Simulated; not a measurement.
# AgBi4Pb2, PBE: a self-consistent calculation at fixed positions

Program: an electronic-structure code (development build), plane waves with its own PAW datasets. The cell is a crystal's, with a point defect. It was generated, and needn't be a real material.

## Input

Lengths are in Å, energies in eV and positions fractional. Keys for the starting density, mixing and convergence are left out.

```yaml
crystal:
  lattice:
    - [-3.77746, 0.007956, 3.831206]
    - [3.798792, 0.035396, 3.852538]
    - [0.02744, 7.577483, 0.043353]
  atoms:
    - { symbol: Ag, position: [0.475546, 0.980915, 0.259616] }
    - { symbol: Bi, position: [0.997734, 0.504031, 0.252495] }
    - { symbol: Bi, position: [0.498745, 0.983684, 0.764907] }
    - { symbol: Pb, position: [0.014364, 0.008265, 0.985726] }
    - { symbol: Pb, position: [0.48896, 0.503862, 0.505834] }
    - { symbol: Bi, position: [0.007012, 0.987979, 0.506157] }
    - { symbol: Bi, position: [0.510623, 0.506508, 0.002692] }
kpoints:
  mp_grid: { grid: [4, 4, 3], shift: [0.5, 0.0, 0.5] }
magnetization:
  spin_polarized: false
scf:
  occupations: { method: gaussian, width: 0.0899 }
  lower_state_search: "off"
hamiltonian:
  pseudopotentials: { kind: paw }
  xc: pbe
basis:
  ecutwfc: 420
```

## Result

- Free energy: -80988.2241 eV per cell, -11569.7463 eV per atom (its zero depends on the PAW datasets)
- Energy extrapolated to zero smearing: -80988.2148 eV per cell
- Valence electrons: 107
- k-points at the start of the run: 24
- Spin: not polarised

Electrons near each atom are the smooth valence density's integral over a sphere (radii in Å: Ag 1.40, Bi 1.40, Pb 1.40). The spheres may overlap, only waves up to 11 Å⁻¹ are summed, and the values aren't ionic charges.

| Atom | Electrons |
|---|---|
| Ag 1 | 17.92 |
| Bi 2 | 12.78 |
| Bi 3 | 12.83 |
| Pb 4 | 11.96 |
| Pb 5 | 11.94 |
| Bi 6 | 12.76 |
| Bi 7 | 12.77 |

Long-wave Fourier components of the smooth valence density, as its integral over the cell times exp(-iG·r), in electrons:

| h k l | d, Å | Re | Im |
|---|---|---|---|
| 0 0 1 | 7.577 | -0.07 | -15.9 |
| 0 1 0 | 5.410 | 16.4 | 4.60 |
| 1 0 0 | 5.380 | -16.3 | -3.97 |
| 0 1 1 | 4.430 | -0.11 | 6.10 |
| 1 0 1 | 4.392 | -3.68 | -3.93 |
| 1 0 -1 | 4.381 | 0.32 | 6.16 |
| 0 1 -1 | 4.376 | -2.19 | -8.31 |
| 1 1 0 | 3.842 | 4.28 | -6.59 |
| 0 0 2 | 3.788 | 3.81 | 3.75 |
| 1 -1 0 | 3.788 | 3.69 | -0.87 |
| 1 1 1 | 3.442 | -2.61 | 11.9 |
| 1 1 -1 | 3.411 | 2.55 | -17.2 |
| 1 -1 -1 | 3.398 | 1.83 | -15.1 |
| 1 -1 1 | 3.378 | -1.39 | 14.8 |

This state isn't known to be the ground state.
